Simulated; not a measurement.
# Pb4I2Se4, LDA: a self-consistent calculation at fixed positions

Program: an electronic-structure code (development build), plane waves with its own PAW datasets. The cell is a slab in vacuum. It was generated, and needn't be a real material.

## Input

Lengths are in Å, energies in eV and positions fractional. Keys for the starting density, mixing and convergence are left out.

```yaml
crystal:
  lattice:
    - [4.316613, 0.0, 0.0]
    - [-2.029698, -7.14282, 0.0]
    - [0.0, 0.0, 22.337921]
  atoms:
    - { symbol: Pb, position: [0.274435, 0.560801, 0.067151] }
    - { symbol: Pb, position: [0.844581, 0.473531, 0.238075] }
    - { symbol: Pb, position: [0.017243, 0.003578, 0.144846] }
    - { symbol: Pb, position: [0.099191, 0.017021, 0.409595] }
    - { symbol: I, position: [0.473897, 0.77878, 0.366961] }
    - { symbol: I, position: [0.769557, 0.303128, 0.43516] }
    - { symbol: Se, position: [0.966494, 0.878252, 0.039786] }
    - { symbol: Se, position: [0.173439, 0.191136, 0.274899] }
    - { symbol: Se, position: [0.406023, 0.751006, 0.17947] }
    - { symbol: Se, position: [0.634856, 0.294941, 0.14005] }
kpoints:
  mp_grid: { grid: [4, 3, 1], shift: [0.5, 0.0, 0.0] }
magnetization:
  spin_polarized: false
scf:
  occupations: { method: gaussian, width: 0.1444 }
  lower_state_search: "off"
hamiltonian:
  pseudopotentials: { kind: paw }
  xc: lda
basis:
  ecutwfc: 420
```

## Result

- Free energy: -82655.1769 eV per cell, -8265.5177 eV per atom (its zero depends on the PAW datasets)
- Energy extrapolated to zero smearing: -82655.1411 eV per cell
- Valence electrons: 154
- k-points at the start of the run: 6
- Spin: not polarised

Electrons near each atom are the smooth valence density's integral over a sphere (radii in Å: Pb 1.40, I 1.40, Se 1.40). The spheres may overlap, only waves up to 11 Å⁻¹ are summed, and the values aren't ionic charges.

| Atom | Electrons |
|---|---|
| Pb 1 | 11.84 |
| Pb 2 | 11.94 |
| Pb 3 | 11.97 |
| Pb 4 | 11.96 |
| I 5 | 15.12 |
| I 6 | 15.09 |
| Se 7 | 14.92 |
| Se 8 | 14.74 |
| Se 9 | 14.92 |
| Se 10 | 14.97 |

Long-wave Fourier components of the smooth valence density, as its integral over the cell times exp(-iG·r), in electrons:

| h k l | d, Å | Re | Im |
|---|---|---|---|
| 0 0 1 | 22.338 | 13.5 | -103 |
| 0 0 2 | 11.169 | -6.34 | -14.5 |
| 0 0 3 | 7.446 | -11.4 | -41.0 |
| 0 1 0 | 7.143 | 10.8 | -1.48 |
| 0 1 1 | 6.803 | -8.26 | 13.0 |
| 0 1 -1 | 6.803 | 0.35 | 21.8 |
| 0 1 2 | 6.018 | 13.5 | 16.9 |
| 0 1 -2 | 6.018 | 1.39 | -0.27 |
| 0 0 4 | 5.585 | -19.5 | 16.4 |
| 0 1 3 | 5.155 | 16.0 | 3.23 |
| 0 1 -3 | 5.155 | -1.04 | 30.2 |
| 0 0 5 | 4.468 | 20.5 | -13.0 |
| 0 1 4 | 4.399 | -0.86 | -7.00 |
| 0 1 -4 | 4.399 | -25.6 | -10.9 |

This state isn't known to be the ground state.
